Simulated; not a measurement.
# Sn4Mo12, PBE: a self-consistent calculation at fixed positions

Program: an electronic-structure code (development build), plane waves with its own PAW datasets. The cell is a slab in vacuum. It was generated, and needn't be a real material.

## Input

Lengths are in Å, energies in eV and positions fractional. Keys for the starting density, mixing and convergence are left out.

```yaml
crystal:
  lattice:
    - [7.303851, 0.0, 0.0]
    - [0.216582, -5.304621, 0.0]
    - [0.0, 0.0, 16.321236]
  atoms:
    - { symbol: Sn, position: [0.938253, 0.995926, 0.02569] }
    - { symbol: Sn, position: [0.422862, 0.01869, 0.256561] }
    - { symbol: Sn, position: [0.433114, 0.504184, 0.027603] }
    - { symbol: Sn, position: [0.924723, 0.511667, 0.266655] }
    - { symbol: Mo, position: [0.685805, 0.256028, 0.143704] }
    - { symbol: Mo, position: [0.169018, 0.27365, 0.379957] }
    - { symbol: Mo, position: [0.305865, 0.511152, 0.206397] }
    - { symbol: Mo, position: [0.7911, 0.527394, 0.435734] }
    - { symbol: Mo, position: [0.688054, 0.751731, 0.145253] }
    - { symbol: Mo, position: [0.180877, 0.762168, 0.381506] }
    - { symbol: Mo, position: [0.055564, 0.487741, 0.083713] }
    - { symbol: Mo, position: [0.534728, 0.530435, 0.316979] }
    - { symbol: Mo, position: [0.306945, 0.995141, 0.090394] }
    - { symbol: Mo, position: [0.796565, 0.014834, 0.317972] }
    - { symbol: Mo, position: [0.059473, 0.0116, 0.207088] }
    - { symbol: Mo, position: [0.541498, 0.040553, 0.441764] }
kpoints:
  mp_grid: { grid: [3, 4, 1], shift: [0.5, 0.0, 0.0] }
magnetization:
  spin_polarized: false
scf:
  occupations: { method: fermi_dirac }
  lower_state_search: "off"
hamiltonian:
  pseudopotentials: { kind: paw }
  xc: pbe
basis:
  ecutwfc: 420
```

## Result

- Free energy: -83553.2639 eV per cell, -5222.0790 eV per atom (its zero depends on the PAW datasets)
- Energy extrapolated to zero smearing: -83552.9657 eV per cell
- Valence electrons: 224
- k-points at the start of the run: 7
- Spin: not polarised

Electrons near each atom are the smooth valence density's integral over a sphere (radii in Å: Sn 1.40, Mo 1.40). The spheres may overlap, only waves up to 11 Å⁻¹ are summed, and the values aren't ionic charges.

| Atom | Electrons |
|---|---|
| Sn 1 | 12.26 |
| Sn 2 | 12.50 |
| Sn 3 | 12.25 |
| Sn 4 | 12.46 |
| Mo 5 | 12.50 |
| Mo 6 | 12.44 |
| Mo 7 | 12.61 |
| Mo 8 | 12.24 |
| Mo 9 | 12.50 |
| Mo 10 | 12.40 |
| Mo 11 | 12.34 |
| Mo 12 | 12.56 |
| Mo 13 | 12.41 |
| Mo 14 | 12.44 |
| Mo 15 | 12.55 |
| Mo 16 | 12.20 |

Long-wave Fourier components of the smooth valence density, as its integral over the cell times exp(-iG·r), in electrons:

| h k l | d, Å | Re | Im |
|---|---|---|---|
| 0 0 1 | 16.321 | 15.9 | -148 |
| 0 0 2 | 8.161 | -14.3 | -2.98 |
| 1 0 0 | 7.298 | -0.81 | -2.08 |
| 1 0 1 | 6.662 | 3.24 | -7.79 |
| 1 0 -1 | 6.662 | 7.34 | -8.38 |
| 0 0 3 | 5.440 | 13.2 | -37.3 |
| 1 0 2 | 5.440 | -0.89 | 0.71 |
| 1 0 -2 | 5.440 | 1.29 | 0.50 |
| 0 1 0 | 5.305 | -1.22 | -0.18 |
| 0 1 1 | 5.045 | 0.89 | 1.13 |
| 0 1 -1 | 5.045 | 0.68 | -0.55 |
| 0 1 2 | 4.448 | -1.13 | -3.04 |
| 0 1 -2 | 4.448 | 0.24 | 1.77 |
| 1 1 0 | 4.377 | 0.52 | -0.56 |

This state isn't known to be the ground state.
